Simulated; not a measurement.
# Pd5Ce, PBE: a self-consistent calculation at fixed positions

Program: an electronic-structure code (development build), plane waves with its own PAW datasets. The cell matches entry 1525516 of the Crystallography Open Database, at 1.047 times its volume per atom.

## Input

Lengths are in Å, energies in eV and positions fractional. Keys for the starting density, mixing and convergence are left out.

```yaml
crystal:
  lattice:
    - [5.45612942, 0.0, 0.0]
    - [-2.72806471, 4.72514212, 0.0]
    - [0.0, 0.0, 4.24162527]
  atoms:
    - { symbol: Pd, position: [0.3333, 0.6667, 0.0], spin: 1, spin_axis: [1.0, 0.0, 0.0] }
    - { symbol: Pd, position: [0.6666, 0.3333, 0.0], spin: 1, spin_axis: [-0.5, 0.86602, 0.0] }
    - { symbol: Ce, position: [0.0, 0.0, 0.0], spin: 1, spin_axis: [-0.49999, -0.86603, 0.0] }
    - { symbol: Pd, position: [0.5, 0.0, 0.5], spin: 1, spin_axis: [1.0, 1.0e-05, 0.0] }
    - { symbol: Pd, position: [0.5, 0.5, 0.5], spin: 1, spin_axis: [-0.50002, 0.86602, 0.0] }
    - { symbol: Pd, position: [0.0, 0.5, 0.5], spin: 1, spin_axis: [-0.49998, -0.86604, 0.0] }
kpoints:
  mp_grid: { grid: [4, 4, 4], shift: [0.0, 0.0, 0.5] }
magnetization:
  noncollinear: true
  spin_orbit: false
scf:
  occupations: { method: fermi_dirac }
hamiltonian:
  pseudopotentials: { kind: paw }
  xc: pbe
basis:
  ecutwfc: 420
```

## Result

- Free energy: -41442.8016 eV per cell, -6907.1336 eV per atom (its zero depends on the PAW datasets)
- Energy extrapolated to zero smearing: -41442.6215 eV per cell
- Valence electrons: 102
- k-points at the start of the run: 20
- Spin: spinor wavefunctions
- Total spin moment of the cell: about (0.3, 0.5, 0.0) μB

Electrons near each atom are the smooth valence density's integral over a sphere (radii in Å: Pd 1.40, Ce 1.40). The spheres may overlap, only waves up to 11 Å⁻¹ are summed, and the values aren't ionic charges. The spin moments are the program's own, under a smooth weight round each atom that overlaps its neighbours', so an atom can show some of a neighbour's spin and they needn't add up to the total.

| Atom | Electrons | Spin moment (x, y, z), μB |
|---|---|---|
| Pd 1 | 17.42 | -0.02, -0.03, 0.00 |
| Pd 2 | 17.42 | -0.02, -0.03, 0.00 |
| Ce 3 | 9.19 | 0.29, 0.54, 0.00 |
| Pd 4 | 17.40 | -0.01, -0.03, 0.00 |
| Pd 5 | 17.40 | -0.01, -0.03, 0.00 |
| Pd 6 | 17.40 | -0.01, -0.03, 0.00 |

Long-wave Fourier components of the smooth valence density, as the integral over the cell of the density times exp(-iG·r), in electrons:

| h k l | d, Å | Re | Im |
|---|---|---|---|
| 1 0 0 | 4.725 | -22.2 | 0.00 |
| 1 -1 0 | 4.725 | -22.2 | 0.00 |
| 0 1 0 | 4.725 | -22.2 | 0.00 |
| 0 0 1 | 4.242 | -7.17 | 0.00 |
| 1 0 1 | 3.156 | 4.93 | 0.00 |
| 1 0 -1 | 3.156 | 4.93 | 0.00 |
| 1 -1 1 | 3.156 | 4.93 | 0.00 |
| 1 -1 -1 | 3.156 | 4.93 | 0.00 |
| 0 1 1 | 3.156 | 4.94 | 0.00 |
| 0 1 -1 | 3.156 | 4.94 | 0.00 |
| 2 -1 0 | 2.728 | 14.4 | 0.01 |
| 1 1 0 | 2.728 | 14.4 | 0.01 |
| 1 -2 0 | 2.728 | 14.4 | 0.01 |
| 2 0 0 | 2.363 | 21.1 | -0.01 |

This state isn't known to be the ground state. An open f shell has many self-consistent states, and a run often ends in a higher one.
